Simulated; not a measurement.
# Y, PBE: a self-consistent calculation at fixed positions

Program: an electronic-structure code (development build), plane waves with its own PAW datasets. The cell is a known structure type with other elements put in, then strained and with its atoms displaced. It was generated, and needn't be a real material.

## Input

Lengths are in Å, energies in eV and positions fractional. Keys for the starting density, mixing and convergence are left out.

```yaml
crystal:
  lattice:
    - [-0.079144, 2.38201, 2.258221]
    - [2.236353, -0.051307, 2.230384]
    - [2.26333, 2.381149, -0.078284]
  atoms:
    - { symbol: "Y", position: [0.092176, 0.908266, 0.949681] }
kpoints:
  mp_grid: { grid: [7, 7, 7], shift: [0.0, 0.5, 0.0] }
magnetization:
  spin_polarized: false
scf:
  occupations: { method: fermi_dirac }
  lower_state_search: "off"
hamiltonian:
  pseudopotentials: { kind: paw }
  xc: pbe
basis:
  ecutwfc: 420
```

## Result

- Free energy: -3848.3613 eV per cell, -3848.3613 eV per atom (its zero depends on the PAW datasets)
- Energy extrapolated to zero smearing: -3848.3416 eV per cell
- Valence electrons: 11
- k-points at the start of the run: 172
- Spin: not polarised

Electrons near each atom are the smooth valence density's integral over a sphere (radii in Å: Y 1.40). The spheres may overlap, only waves up to 11 Å⁻¹ are summed, and the values aren't ionic charges.

| Atom | Electrons |
|---|---|
| Y 1 | 9.13 |

Long-wave Fourier components of the smooth valence density, as its integral over the cell times exp(-iG·r), in electrons:

| h k l | d, Å | Re | Im |
|---|---|---|---|
| 1 0 0 | 2.727 | 3.89 | -2.54 |
| 0 0 1 | 2.726 | 4.41 | 1.44 |
| 0 1 0 | 2.679 | 3.81 | 2.47 |
| 1 1 1 | 2.603 | 4.16 | 1.35 |
| 1 0 1 | 2.406 | 3.79 | -1.02 |
| 0 1 1 | 2.287 | 2.29 | 2.84 |
| 1 1 0 | 2.281 | 3.64 | -0.01 |
| 1 -1 0 | 1.677 | 0.76 | -1.72 |
| 0 1 -1 | 1.674 | 1.80 | 0.48 |
| 1 0 -1 | 1.654 | 1.12 | -1.39 |
| 1 1 2 | 1.639 | 1.40 | 1.02 |
| 2 1 1 | 1.637 | 1.67 | -0.45 |
| 1 2 1 | 1.579 | 0.95 | 1.17 |
| 1 -1 1 | 1.449 | 0.71 | -0.79 |

This state isn't known to be the ground state.
